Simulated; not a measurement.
# Cu6S6, a composed functional: a self-consistent calculation at fixed positions

Program: an electronic-structure code (development build), plane waves with its own PAW datasets. The cell matches entry 9008390 of the Crystallography Open Database, at 0.968 times its volume per atom.

## Input

Lengths are in Å, energies in eV and positions fractional. Keys for the starting density, mixing and convergence are left out.

```yaml
crystal:
  lattice:
    - [1.86142893, 3.24896763, 0.0]
    - [1.86142893, -3.24896763, 0.0]
    - [0.0, 0.0, -16.05191834]
  atoms:
    - { symbol: Cu, position: [0.3623, 0.6377, 0.25] }
    - { symbol: Cu, position: [0.6377, 0.3623, 0.75] }
    - { symbol: Cu, position: [0.3372, 0.6628, 0.893] }
    - { symbol: Cu, position: [0.6628, 0.3372, 0.393] }
    - { symbol: Cu, position: [0.6628, 0.3372, 0.107] }
    - { symbol: Cu, position: [0.3372, 0.6628, 0.607] }
    - { symbol: S, position: [0.3068, 0.6932, 0.75] }
    - { symbol: S, position: [0.6932, 0.3068, 0.25] }
    - { symbol: S, position: [0.0008, 0.9992, 0.9373] }
    - { symbol: S, position: [0.9992, 0.0008, 0.4373] }
    - { symbol: S, position: [0.9992, 0.0008, 0.0627] }
    - { symbol: S, position: [0.0008, 0.9992, 0.5627] }
kpoints:
  mp_grid: { grid: [6, 6, 2], shift: [0.5, 0.5, 0.5] }
magnetization:
  spin_polarized: false
scf:
  occupations: { method: fermi_dirac }
  lower_state_search: "off"
hamiltonian:
  pseudopotentials: { kind: paw }
  xc: { exchange: { rpw86: 0.22, pbe: 0.78 }, correlation: lda }
basis:
  ecutwfc: 420
```

## Result

- Free energy: -45513.1637 eV per cell, -3792.7636 eV per atom (its zero depends on the PAW datasets)
- Energy extrapolated to zero smearing: -45513.1078 eV per cell
- Valence electrons: 150
- k-points at the start of the run: 12
- Spin: not polarised

Electrons near each atom are the smooth valence density's integral over a sphere (radii in Å: Cu 1.40, S 1.32). The spheres may overlap, only waves up to 11 Å⁻¹ are summed, and the values aren't ionic charges.

| Atom | Electrons |
|---|---|
| Cu 1 | 19.02 |
| Cu 2 | 19.02 |
| Cu 3 | 18.86 |
| Cu 4 | 18.86 |
| Cu 5 | 18.86 |
| Cu 6 | 18.86 |
| S 7 | 5.80 |
| S 8 | 5.80 |
| S 9 | 5.69 |
| S 10 | 5.69 |
| S 11 | 5.69 |
| S 12 | 5.69 |

Long-wave Fourier components of the smooth valence density, as its integral over the cell times exp(-iG·r), in electrons:

| h k l | d, Å | Re | Im |
|---|---|---|---|
| 0 0 2 | 8.026 | -15.8 | 0.00 |
| 0 0 4 | 4.013 | -18.3 | 0.00 |
| 1 -1 0 | 3.249 | -25.2 | 0.00 |
| 0 1 0 | 3.230 | -41.3 | 0.00 |
| 1 0 0 | 3.230 | -41.3 | 0.00 |
| 1 -1 1 | 3.184 | -7.40 | 0.00 |
| 1 -1 -1 | 3.184 | 7.40 | 0.00 |
| 0 1 1 | 3.167 | -14.5 | 0.00 |
| 0 1 -1 | 3.167 | 14.5 | 0.00 |
| 1 0 1 | 3.167 | 14.5 | 0.00 |
| 1 0 -1 | 3.167 | -14.5 | 0.00 |
| 1 -1 2 | 3.012 | 10.1 | 0.00 |
| 1 -1 -2 | 3.012 | 10.1 | 0.00 |
| 0 1 2 | 2.997 | 21.3 | 0.00 |

This state isn't known to be the ground state.
